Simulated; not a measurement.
# N2CCl2Sr2, PBE: a self-consistent calculation at fixed positions

Program: an electronic-structure code (development build), plane waves with its own PAW datasets. The cell matches entry 1534564 of the Crystallography Open Database, at 1.039 times its volume per atom.

## Input

Lengths are in Å, energies in eV and positions fractional. Keys for the starting density, mixing and convergence are left out.

```yaml
crystal:
  lattice:
    - [0.0, 4.30492, 0.0]
    - [4.872506, -2.15246, 0.0]
    - [1.001389, 0.0, -7.27349]
  atoms:
    - { symbol: "N", position: [0.1156, 0.2312, 0.5542] }
    - { symbol: "N", position: [0.8844, 0.7688, 0.4458] }
    - { symbol: C, position: [0.0, 0.0, 0.5] }
    - { symbol: Cl, position: [0.37041, 0.74082, 0.85173] }
    - { symbol: Cl, position: [0.62959, 0.25918, 0.14827] }
    - { symbol: Sr, position: [0.31766, 0.63532, 0.27079] }
    - { symbol: Sr, position: [0.68234, 0.36468, 0.72921] }
kpoints:
  mp_grid: { grid: [5, 4, 3], shift: [0.0, 0.0, 0.5] }
magnetization:
  spin_polarized: false
scf:
  occupations: { method: fermi_dirac }
  lower_state_search: "off"
hamiltonian:
  pseudopotentials: { kind: paw }
  xc: pbe
basis:
  ecutwfc: 420
```

## Result

- Free energy: -10277.4709 eV per cell, -1468.2101 eV per atom (its zero depends on the PAW datasets)
- Energy extrapolated to zero smearing: -10277.4709 eV per cell
- Valence electrons: 48
- k-points at the start of the run: 31
- Spin: not polarised

Electrons near each atom are the smooth valence density's integral over a sphere (radii in Å: N 1.02, C 1.06, Cl 1.28, Sr 1.40). The spheres may overlap, only waves up to 11 Å⁻¹ are summed, and the values aren't ionic charges.

| Atom | Electrons |
|---|---|
| N 1 | 5.30 |
| N 2 | 5.30 |
| C 3 | 5.14 |
| Cl 4 | 6.25 |
| Cl 5 | 6.25 |
| Sr 6 | 8.00 |
| Sr 7 | 8.00 |

Long-wave Fourier components of the smooth valence density, as the integral over the cell of the density times exp(-iG·r), in electrons:

| h k l | d, Å | Re | Im |
|---|---|---|---|
| 0 0 1 | 7.274 | -7.26 | 0.00 |
| 0 1 0 | 4.827 | -5.78 | 0.00 |
| 0 1 1 | 4.301 | 1.26 | 0.00 |
| 1 0 0 | 3.932 | -2.63 | 0.00 |
| 1 -1 0 | 3.932 | -2.63 | 0.00 |
| 0 1 -1 | 3.791 | -6.76 | 0.00 |
| 0 0 2 | 3.637 | -4.74 | 0.00 |
| 1 0 1 | 3.542 | -14.2 | 0.00 |
| 1 -1 -1 | 3.542 | -14.2 | 0.00 |
| 1 0 -1 | 3.381 | -7.65 | 0.00 |
| 1 -1 1 | 3.381 | -7.65 | 0.00 |
| 0 1 2 | 3.116 | -4.55 | 0.00 |
| 1 0 2 | 2.747 | 13.7 | 0.00 |
| 1 -1 -2 | 2.747 | 13.7 | 0.00 |

This state isn't known to be the ground state.
